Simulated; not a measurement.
# Be8, r2SCAN: a self-consistent calculation at fixed positions

Program: an electronic-structure code (development build), plane waves with its own PAW datasets. The cell is strained, with displaced atoms. It was generated, and needn't be a real material.

## Input

Lengths are in Å, energies in eV and positions fractional. Keys for the starting density, mixing and convergence are left out.

```yaml
crystal:
  lattice:
    - [2.231071, -0.078856, -3.544753]
    - [-2.303434, 4.023931, 0.040672]
    - [2.336964, 0.056436, 3.611819]
  atoms:
    - { symbol: Be, position: [0.020981, 0.3404, 0.270342] }
    - { symbol: Be, position: [0.061714, 0.85268, 0.312539] }
    - { symbol: Be, position: [0.555231, 0.338141, 0.808984] }
    - { symbol: Be, position: [0.589129, 0.87278, 0.811387] }
    - { symbol: Be, position: [0.447677, 0.173627, 0.215262] }
    - { symbol: Be, position: [0.450439, 0.667062, 0.217999] }
    - { symbol: Be, position: [0.925367, 0.128435, 0.691118] }
    - { symbol: Be, position: [0.968456, 0.667663, 0.703658] }
kpoints:
  mp_grid: { grid: [5, 5, 5], shift: [0.0, 0.5, 0.5] }
magnetization:
  spin_polarized: false
scf:
  occupations: { method: fermi_dirac }
  lower_state_search: "off"
hamiltonian:
  pseudopotentials: { kind: paw }
  xc: r2scan
basis:
  ecutwfc: 500
```

## Result

- Free energy: -746.0983 eV per cell, -93.2623 eV per atom (its zero depends on the PAW datasets)
- Energy extrapolated to zero smearing: -746.0933 eV per cell
- Valence electrons: 16
- k-points at the start of the run: 63
- Spin: not polarised

Electrons near each atom are the smooth valence density's integral over a sphere (radii in Å: Be 1.31). The spheres may overlap, only waves up to 11 Å⁻¹ are summed, and the values aren't ionic charges.

| Atom | Electrons |
|---|---|
| Be 1 | 2.36 |
| Be 2 | 2.35 |
| Be 3 | 2.28 |
| Be 4 | 2.40 |
| Be 5 | 2.32 |
| Be 6 | 2.30 |
| Be 7 | 2.42 |
| Be 8 | 2.28 |

Long-wave Fourier components of the smooth valence density, as its integral over the cell times exp(-iG·r), in electrons:

| h k l | d, Å | Re | Im |
|---|---|---|---|
| 0 1 0 | 4.010 | 0.46 | -0.06 |
| 1 0 -1 | 3.575 | 0.38 | 0.01 |
| 0 0 1 | 3.524 | -0.01 | -0.11 |
| 0 1 -1 | 3.493 | -0.05 | -0.57 |
| 1 -1 0 | 3.471 | -0.13 | -0.04 |
| 1 0 0 | 3.395 | 0.10 | 0.36 |
| 1 -1 -1 | 2.720 | -0.04 | 0.04 |
| 1 1 -1 | 2.620 | 0.27 | 0.02 |
| 1 -1 1 | 2.283 | -0.07 | 0.08 |
| 0 1 1 | 2.217 | -0.06 | 0.02 |
| 1 -2 0 | 2.216 | 0.09 | 0.03 |
| 0 2 -1 | 2.194 | -0.06 | -0.09 |
| 1 1 0 | 2.157 | 0.07 | 0.12 |
| 1 0 -2 | 2.082 | 0.00 | 0.07 |

This state isn't known to be the ground state.
